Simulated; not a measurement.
# SiCu, r2SCAN: a self-consistent calculation at fixed positions

Program: an electronic-structure code (development build), plane waves with its own PAW datasets. The cell is a known structure type with other elements put in, then strained and with its atoms displaced. It was generated, and needn't be a real material.

## Input

Lengths are in Å, energies in eV and positions fractional. Keys for the starting density, mixing and convergence are left out.

```yaml
crystal:
  lattice:
    - [2.995623, 0.039523, -0.00964]
    - [0.039523, 3.002895, 0.039315]
    - [-0.00964, 0.039315, 3.022758]
  atoms:
    - { symbol: Si, position: [0.532561, 0.507517, 0.484967] }
    - { symbol: Cu, position: [0.01194, 0.999902, 0.946197] }
kpoints:
  mp_grid: { grid: [6, 6, 6], shift: [0.5, 0.5, 0.5] }
magnetization:
  spin_polarized: false
scf:
  occupations: { method: fermi_dirac }
  lower_state_search: "off"
hamiltonian:
  pseudopotentials: { kind: paw }
  xc: r2scan
basis:
  ecutwfc: 500
```

## Result

- Free energy: -7269.4377 eV per cell, -3634.7189 eV per atom (its zero depends on the PAW datasets)
- Energy extrapolated to zero smearing: -7269.4226 eV per cell
- Valence electrons: 23
- k-points at the start of the run: 108
- Spin: not polarised

Electrons near each atom are the smooth valence density's integral over a sphere (radii in Å: Si 1.40, Cu 1.40). The spheres may overlap, only waves up to 11 Å⁻¹ are summed, and the values aren't ionic charges.

| Atom | Electrons |
|---|---|
| Si 1 | 3.36 |
| Cu 2 | 18.74 |

Long-wave Fourier components of the smooth valence density, as its integral over the cell times exp(-iG·r), in electrons:

| h k l | d, Å | Re | Im |
|---|---|---|---|
| 0 0 1 | 3.022 | 12.7 | 4.77 |
| 0 1 0 | 3.001 | 13.5 | 0.06 |
| 1 0 0 | 2.995 | 13.5 | -0.87 |
| 0 1 1 | 2.158 | 11.5 | 4.02 |
| 1 1 0 | 2.149 | 12.1 | -0.92 |
| 1 0 -1 | 2.135 | 11.0 | -4.83 |
| 1 0 1 | 2.120 | 11.6 | 3.09 |
| 0 1 -1 | 2.102 | 11.2 | -3.93 |
| 1 -1 0 | 2.092 | 11.8 | -0.89 |
| 1 1 1 | 1.763 | 9.98 | 2.64 |
| 1 1 -1 | 1.740 | 9.38 | -4.09 |
| 1 -1 -1 | 1.739 | 9.37 | -4.08 |
| 1 -1 1 | 1.702 | 9.71 | 2.55 |
| 0 0 2 | 1.511 | 6.62 | 5.40 |

This state isn't known to be the ground state.
